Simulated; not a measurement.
# La2S2F2, a composed functional: a self-consistent calculation at fixed positions

Program: an electronic-structure code (development build), plane waves with its own PAW datasets. The cell is strained, with displaced atoms. It was generated, and needn't be a real material.

## Input

Lengths are in Å, energies in eV and positions fractional. Keys for the starting density, mixing and convergence are left out.

```yaml
crystal:
  lattice:
    - [3.923559, -0.004987, 0.016372]
    - [-0.004987, 4.050157, -0.03198]
    - [0.028357, -0.055392, 6.808993]
  atoms:
    - { symbol: La, position: [0.180994, 0.273931, 0.260041] }
    - { symbol: La, position: [0.78022, 0.743114, 0.749855] }
    - { symbol: S, position: [0.252758, 0.262725, 0.63331] }
    - { symbol: S, position: [0.767609, 0.732997, 0.325647] }
    - { symbol: F, position: [0.712398, 0.285929, 0.993883] }
    - { symbol: F, position: [0.221145, 0.745306, 0.999283] }
kpoints:
  mp_grid: { grid: [5, 5, 3], shift: [0.5, 0.5, 0.0] }
magnetization:
  spin_polarized: false
scf:
  occupations: { method: fermi_dirac }
  lower_state_search: "off"
hamiltonian:
  pseudopotentials: { kind: paw }
  xc:
    exchange: { pbe: { weight: 1.0, kappa: 0.771, mu: 0.2356 } }
    correlation: pbesol
basis:
  ecutwfc: 420
```

## Result

- Free energy: -16001.3990 eV per cell, -2666.8998 eV per atom (its zero depends on the PAW datasets)
- Energy extrapolated to zero smearing: -16001.3990 eV per cell
- Valence electrons: 48
- k-points at the start of the run: 38
- Spin: not polarised

Electrons near each atom are the smooth valence density's integral over a sphere (radii in Å: La 1.40, S 1.32, F 0.96). The spheres may overlap, only waves up to 11 Å⁻¹ are summed, and the values aren't ionic charges.

| Atom | Electrons |
|---|---|
| La 1 | 8.35 |
| La 2 | 8.17 |
| S 3 | 5.56 |
| S 4 | 5.58 |
| F 5 | 6.71 |
| F 6 | 6.71 |

Long-wave Fourier components of the smooth valence density, as its integral over the cell times exp(-iG·r), in electrons:

| h k l | d, Å | Re | Im |
|---|---|---|---|
| 0 0 1 | 6.808 | 6.99 | -0.51 |
| 0 1 0 | 4.050 | -3.51 | 0.16 |
| 1 0 0 | 3.923 | 3.64 | 0.29 |
| 0 1 -1 | 3.505 | 3.23 | 0.56 |
| 0 1 1 | 3.456 | -5.31 | 1.76 |
| 1 0 1 | 3.412 | -4.68 | -0.67 |
| 0 0 2 | 3.404 | -0.24 | 0.56 |
| 1 0 -1 | 3.387 | 3.41 | 2.46 |
| 1 -1 0 | 2.821 | 1.36 | -2.42 |
| 1 1 0 | 2.814 | -1.44 | 0.94 |
| 0 1 -2 | 2.627 | 2.48 | -0.72 |
| 1 -1 1 | 2.622 | -10.1 | -3.05 |
| 1 1 -1 | 2.606 | 14.0 | 0.56 |
| 1 1 1 | 2.596 | 11.1 | 1.49 |

This state isn't known to be the ground state.
